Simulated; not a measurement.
# Rh4Ti4Sn4, a composed functional: a self-consistent calculation at fixed positions

Program: an electronic-structure code (development build), plane waves with its own PAW datasets. The cell is a known structure type with other elements put in, then strained and with its atoms displaced. It was generated, and needn't be a real material.

## Input

Lengths are in Å, energies in eV and positions fractional. Keys for the starting density, mixing and convergence are left out.

```yaml
crystal:
  lattice:
    - [6.493396, 0.010052, -0.002358]
    - [0.006056, 3.914114, 0.005804]
    - [-0.00275, 0.011238, 7.602689]
  atoms:
    - { symbol: Rh, position: [0.867977, 0.317308, 0.071947] }
    - { symbol: Rh, position: [0.679719, 0.758994, 0.61614] }
    - { symbol: Rh, position: [0.372865, 0.16907, 0.443209] }
    - { symbol: Rh, position: [0.16153, 0.726757, 0.933309] }
    - { symbol: Ti, position: [0.960382, 0.245327, 0.673175] }
    - { symbol: Ti, position: [0.502573, 0.771756, 0.171626] }
    - { symbol: Ti, position: [0.478714, 0.287958, 0.819856] }
    - { symbol: Ti, position: [0.019671, 0.770022, 0.320839] }
    - { symbol: Sn, position: [0.252473, 0.300541, 0.114293] }
    - { symbol: Sn, position: [0.286651, 0.747494, 0.60698] }
    - { symbol: Sn, position: [0.731754, 0.271206, 0.35593] }
    - { symbol: Sn, position: [0.74007, 0.736746, 0.903054] }
kpoints:
  mp_grid: { grid: [3, 5, 3], shift: [0.5, 0.0, 0.0] }
magnetization:
  spin_polarized: false
scf:
  occupations: { method: fermi_dirac }
  lower_state_search: "off"
hamiltonian:
  pseudopotentials: { kind: paw }
  xc:
    exchange: { pbe: { weight: 1.0, kappa: 0.858, mu: 0.1677 } }
    correlation: { pbe: { weight: 1.0, beta: 0.0751 } }
basis:
  ecutwfc: 420
```

## Result

- Free energy: -59289.4798 eV per cell, -4940.7900 eV per atom (its zero depends on the PAW datasets)
- Energy extrapolated to zero smearing: -59289.3068 eV per cell
- Valence electrons: 172
- k-points at the start of the run: 23
- Spin: not polarised

Electrons near each atom are the smooth valence density's integral over a sphere (radii in Å: Rh 1.40, Ti 1.40, Sn 1.40). The spheres may overlap, only waves up to 11 Å⁻¹ are summed, and the values aren't ionic charges.

| Atom | Electrons |
|---|---|
| Rh 1 | 16.86 |
| Rh 2 | 16.72 |
| Rh 3 | 16.87 |
| Rh 4 | 16.65 |
| Ti 5 | 10.77 |
| Ti 6 | 11.11 |
| Ti 7 | 11.04 |
| Ti 8 | 10.86 |
| Sn 9 | 13.07 |
| Sn 10 | 13.11 |
| Sn 11 | 12.88 |
| Sn 12 | 13.27 |

Long-wave Fourier components of the smooth valence density, as its integral over the cell times exp(-iG·r), in electrons:

| h k l | d, Å | Re | Im |
|---|---|---|---|
| 0 0 1 | 7.603 | 4.31 | 1.44 |
| 1 0 0 | 6.493 | -4.29 | 1.44 |
| 1 0 -1 | 4.939 | 16.9 | 2.82 |
| 1 0 1 | 4.936 | 11.3 | -3.45 |
| 0 1 0 | 3.914 | -5.13 | 3.27 |
| 0 0 2 | 3.801 | 11.4 | -6.34 |
| 0 1 1 | 3.484 | -31.4 | 0.76 |
| 0 1 -1 | 3.476 | 1.63 | 3.35 |
| 1 1 0 | 3.357 | -4.49 | -4.91 |
| 1 -1 0 | 3.348 | -7.91 | -3.89 |
| 1 0 -2 | 3.282 | 2.68 | -7.49 |
| 1 0 2 | 3.280 | 1.16 | -9.47 |
| 2 0 0 | 3.247 | -17.9 | 8.51 |
| 1 1 1 | 3.073 | 2.37 | -0.50 |

This state isn't known to be the ground state.
